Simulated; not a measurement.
# PdIn2O2, r2SCAN50: a self-consistent calculation at fixed positions

Program: an electronic-structure code (development build), plane waves with its own PAW datasets. The cell is a known structure type with other elements put in, at an estimated volume. It was generated, and needn't be a real material.

## Input

Lengths are in Å, energies in eV and positions fractional. Keys for the starting density, mixing and convergence are left out.

```yaml
crystal:
  lattice:
    - [0.0, 3.470197, 0.0]
    - [4.362533, 0.0, 0.0]
    - [2.181266, 1.735098, -5.455499]
  atoms:
    - { symbol: Pd, position: [0.0, 0.0, 0.0], spin: 1.0 }
    - { symbol: In, position: [0.265, 0.265, 0.47] }
    - { symbol: In, position: [0.735, 0.735, 0.53] }
    - { symbol: O, position: [0.643, 0.143, 0.714] }
    - { symbol: O, position: [0.357, 0.857, 0.286] }
kpoints:
  mp_grid: { grid: [5, 5, 4], shift: [0, 0, 0] }
magnetization:
  spin_polarized: true
scf:
  occupations: { method: fermi_dirac, width: 0.1366 }
hamiltonian:
  pseudopotentials: { kind: paw }
  xc: r2scan50
basis:
  ecutwfc: 500
```

## Result

- Free energy: -19336.5357 eV per cell, -3867.3071 eV per atom (its zero depends on the PAW datasets)
- Energy extrapolated to zero smearing: -19336.5334 eV per cell
- Valence electrons: 56
- k-points at the start of the run: 51
- Spin: collinear
- Total spin moment of the cell: about 1.8 μB

Electrons near each atom are the smooth valence density's integral over a sphere (radii in Å: Pd 1.40, In 1.40, O 0.95). The spheres may overlap, only waves up to 11 Å⁻¹ are summed, and the values aren't ionic charges. The spin moments are the program's own, from other spheres that don't overlap.

| Atom | Electrons | Spin moment, μB |
|---|---|---|
| Pd 1 | 17.01 | 0.83 |
| In 2 | 11.60 | 0.05 |
| In 3 | 11.60 | 0.05 |
| O 4 | 5.71 | 0.23 |
| O 5 | 5.71 | 0.23 |

Long-wave Fourier components of the smooth valence density, as its integral over the cell times exp(-iG·r), in electrons:

| h k l | d, Å | Re | Im |
|---|---|---|---|
| 0 0 1 | 5.455 | -7.74 | 0.00 |
| 0 1 1 | 4.051 | 18.6 | 0.00 |
| 0 1 0 | 4.051 | 18.6 | 0.00 |
| 1 0 0 | 3.307 | 5.04 | 0.00 |
| 1 0 1 | 3.307 | 5.04 | 0.00 |
| 0 1 2 | 2.793 | 7.27 | 0.00 |
| 0 1 -1 | 2.793 | 7.27 | 0.00 |
| 0 0 2 | 2.728 | 16.2 | 0.00 |
| 1 1 1 | 2.716 | 16.1 | 0.00 |
| 1 -1 0 | 2.716 | 16.1 | 0.00 |
| 1 0 2 | 2.511 | 20.8 | 0.00 |
| 1 0 -1 | 2.511 | 20.8 | 0.00 |
| 1 1 0 | 2.431 | -0.65 | 0.00 |
| 1 1 2 | 2.431 | -0.65 | 0.00 |

This state isn't known to be the ground state.
